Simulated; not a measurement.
# Rh2Nd2, PBE: a self-consistent calculation at fixed positions

Program: an electronic-structure code (development build), plane waves with its own PAW datasets. The cell is a known structure type with other elements put in, at an estimated volume. It was generated, and needn't be a real material.

## Input

Lengths are in Å, energies in eV and positions fractional. Keys for the starting density, mixing and convergence are left out.

```yaml
crystal:
  lattice:
    - [3.459164, 0.0, 0.0]
    - [0.0, 6.918328, 0.0]
    - [0.0, 0.0, 3.459164]
  atoms:
    - { symbol: Rh, position: [0.0, 0.0, 0.0] }
    - { symbol: Nd, position: [0.5, 0.25, 0.5], spin: 2.17, spin_axis: [0.0, 0.0, 1.0] }
    - { symbol: Rh, position: [0.0, 0.5, 0.0] }
    - { symbol: Nd, position: [0.5, 0.75, 0.5], spin: 2.17, spin_axis: [0.86603, 0.0, -0.5] }
kpoints:
  mp_grid: { grid: [5, 3, 5], shift: [0.0, 0.5, 0.0] }
magnetization:
  noncollinear: true
  spin_orbit: false
scf:
  occupations: { method: fermi_dirac, width: 0.114 }
hamiltonian:
  pseudopotentials: { kind: paw }
  xc: pbe
basis:
  ecutwfc: 420
```

## Result

The moments were held by a constraint that the input above leaves out: spin_locking {"lock_directions": true}.

- Free energy: -27470.1653 eV per cell, -6867.5413 eV per atom (its zero depends on the PAW datasets)
- Energy extrapolated to zero smearing: -27469.9253 eV per cell
- Valence electrons: 62
- k-points at the start of the run: 12
- Spin: spinor wavefunctions
- Total spin moment of the cell: about (2.6, 0.0, 1.5) μB

Electrons near each atom are the smooth valence density's integral over a sphere (radii in Å: Rh 1.40, Nd 1.40). The spheres may overlap, only waves up to 11 Å⁻¹ are summed, and the values aren't ionic charges. The spin moments are the program's own, under a smooth weight round each atom that overlaps its neighbours', so an atom can show some of a neighbour's spin and they needn't add up to the total.

| Atom | Electrons | Spin moment (x, y, z), μB |
|---|---|---|
| Rh 1 | 16.24 | -0.10, 0.00, -0.06 |
| Nd 2 | 11.70 | 0.00, 0.00, 2.92 |
| Rh 3 | 16.24 | -0.10, 0.00, -0.06 |
| Nd 4 | 11.70 | 2.53, 0.00, -1.46 |

Long-wave Fourier components of the smooth valence density, as the integral over the cell of the density times exp(-iG·r), in electrons:

| h k l | d, Å | Re | Im |
|---|---|---|---|
| 0 0 1 | 3.459 | 8.49 | 0.00 |
| 0 2 0 | 3.459 | 8.49 | 0.00 |
| 1 0 0 | 3.459 | 8.49 | 0.00 |
| 0 2 1 | 2.446 | 27.2 | 0.00 |
| 0 2 -1 | 2.446 | 27.2 | 0.00 |
| 1 0 1 | 2.446 | 27.2 | 0.00 |
| 1 0 -1 | 2.446 | 27.2 | 0.00 |
| 1 2 0 | 2.446 | 27.2 | 0.00 |
| 1 -2 0 | 2.446 | 27.2 | 0.00 |
| 1 2 1 | 1.997 | 6.82 | 0.00 |
| 1 2 -1 | 1.997 | 6.82 | 0.00 |
| 1 -2 1 | 1.997 | 6.82 | 0.00 |
| 1 -2 -1 | 1.997 | 6.82 | 0.00 |
| 0 0 2 | 1.730 | 14.3 | 0.00 |

An open f shell has many self-consistent states, and a run often ends in a higher one.
